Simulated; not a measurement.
# CrCs, a composed functional: a self-consistent calculation at fixed positions

Program: an electronic-structure code (development build), plane waves with its own PAW datasets. The cell is a slab in vacuum. It was generated, and needn't be a real material.

## Input

Lengths are in Å, energies in eV and positions fractional. Keys for the starting density, mixing and convergence are left out.

```yaml
crystal:
  lattice:
    - [3.680273, 0.0, 0.0]
    - [-0.018055, 3.870551, 0.0]
    - [0.0, 0.0, 12.356228]
  atoms:
    - { symbol: Cr, position: [0.994164, 0.971117, 0.220861] }
    - { symbol: Cs, position: [0.50017, 0.557721, 0.080255] }
kpoints:
  mp_grid: { grid: [5, 5, 1], shift: [0.5, 0.5, 0.0] }
magnetization:
  spin_polarized: false
scf:
  occupations: { method: fermi_dirac }
  lower_state_search: "off"
hamiltonian:
  pseudopotentials: { kind: paw }
  xc: { exchange: r2scan, correlation: pbe }
basis:
  ecutwfc: 500
```

## Result

- Free energy: -9060.4723 eV per cell, -4530.2361 eV per atom (its zero depends on the PAW datasets)
- Energy extrapolated to zero smearing: -9060.4243 eV per cell
- Valence electrons: 23
- k-points at the start of the run: 13
- Spin: not polarised

Electrons near each atom are the smooth valence density's integral over a sphere (radii in Å: Cr 1.40, Cs 1.40). The spheres may overlap, only waves up to 11 Å⁻¹ are summed, and the values aren't ionic charges.

| Atom | Electrons |
|---|---|
| Cr 1 | 12.81 |
| Cs 2 | 6.77 |

Long-wave Fourier components of the smooth valence density, as its integral over the cell times exp(-iG·r), in electrons:

| h k l | d, Å | Re | Im |
|---|---|---|---|
| 0 0 1 | 12.356 | 9.69 | -17.5 |
| 0 0 2 | 6.178 | -8.15 | -10.3 |
| 0 0 3 | 4.119 | -5.54 | 4.49 |
| 0 1 0 | 3.871 | 6.46 | 3.51 |
| 0 1 1 | 3.694 | 1.13 | -6.64 |
| 0 1 -1 | 3.694 | -3.99 | 9.96 |
| 1 0 0 | 3.680 | 6.33 | 0.39 |
| 1 0 1 | 3.527 | -1.10 | -8.13 |
| 1 0 -1 | 3.527 | -1.84 | 8.28 |
| 0 1 2 | 3.280 | -9.10 | -1.88 |
| 0 1 -2 | 3.280 | -12.4 | -0.06 |
| 1 0 2 | 3.162 | -10.6 | -1.18 |
| 1 0 -2 | 3.162 | -10.9 | 0.53 |
| 0 0 4 | 3.089 | 5.79 | 3.55 |

This state isn't known to be the ground state.
